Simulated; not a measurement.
# NdC2Ni2, PBE: a self-consistent calculation at fixed positions

Program: an electronic-structure code (development build), plane waves with its own PAW datasets. The cell is a known structure type with other elements put in, at an estimated volume. It was generated, and needn't be a real material.

## Input

Lengths are in Å, energies in eV and positions fractional. Keys for the starting density, mixing and convergence are left out.

```yaml
crystal:
  lattice:
    - [0.0, 3.592737, 0.0]
    - [3.592737, 0.0, 0.0]
    - [1.796369, 1.796369, -4.311376]
  atoms:
    - { symbol: Nd, position: [0.0, 0.0, 0.0] }
    - { symbol: C, position: [0.375, 0.375, 0.25] }
    - { symbol: C, position: [0.625, 0.625, 0.75] }
    - { symbol: Ni, position: [0.75, 0.25, 0.5] }
    - { symbol: Ni, position: [0.25, 0.75, 0.5] }
kpoints:
  mp_grid: { grid: [5, 5, 4], shift: [0.0, 0.0, 0.5] }
magnetization:
  spin_polarized: false
scf:
  occupations: { method: fermi_dirac }
  lower_state_search: "off"
hamiltonian:
  pseudopotentials: { kind: paw }
  xc: pbe
basis:
  ecutwfc: 420
```

## Result

- Free energy: -19509.9777 eV per cell, -3901.9955 eV per atom (its zero depends on the PAW datasets)
- Energy extrapolated to zero smearing: -19509.7237 eV per cell
- Valence electrons: 58
- k-points at the start of the run: 30
- Spin: not polarised

Electrons near each atom are the smooth valence density's integral over a sphere (radii in Å: Nd 1.40, C 1.06, Ni 1.38). The spheres may overlap, only waves up to 11 Å⁻¹ are summed, and the values aren't ionic charges.

| Atom | Electrons |
|---|---|
| Nd 1 | 11.70 |
| C 2 | 3.63 |
| C 3 | 3.63 |
| Ni 4 | 18.32 |
| Ni 5 | 18.32 |

Long-wave Fourier components of the smooth valence density, as its integral over the cell times exp(-iG·r), in electrons:

| h k l | d, Å | Re | Im |
|---|---|---|---|
| 0 0 1 | 4.311 | -21.7 | 0.00 |
| 0 1 1 | 3.316 | 3.77 | 0.00 |
| 1 0 1 | 3.316 | 3.77 | 0.00 |
| 0 1 0 | 3.316 | 3.77 | 0.00 |
| 1 0 0 | 3.316 | 3.77 | 0.00 |
| 1 1 1 | 2.540 | -16.1 | 0.00 |
| 1 -1 0 | 2.540 | -16.1 | 0.00 |
| 0 1 2 | 2.244 | 6.16 | 0.00 |
| 1 0 2 | 2.244 | 6.16 | 0.00 |
| 0 1 -1 | 2.244 | 6.16 | 0.00 |
| 1 0 -1 | 2.244 | 6.16 | 0.00 |
| 1 1 2 | 2.189 | 26.3 | 0.00 |
| 1 -1 1 | 2.189 | 26.3 | 0.00 |
| 1 -1 -1 | 2.189 | 26.3 | 0.00 |

This state isn't known to be the ground state.
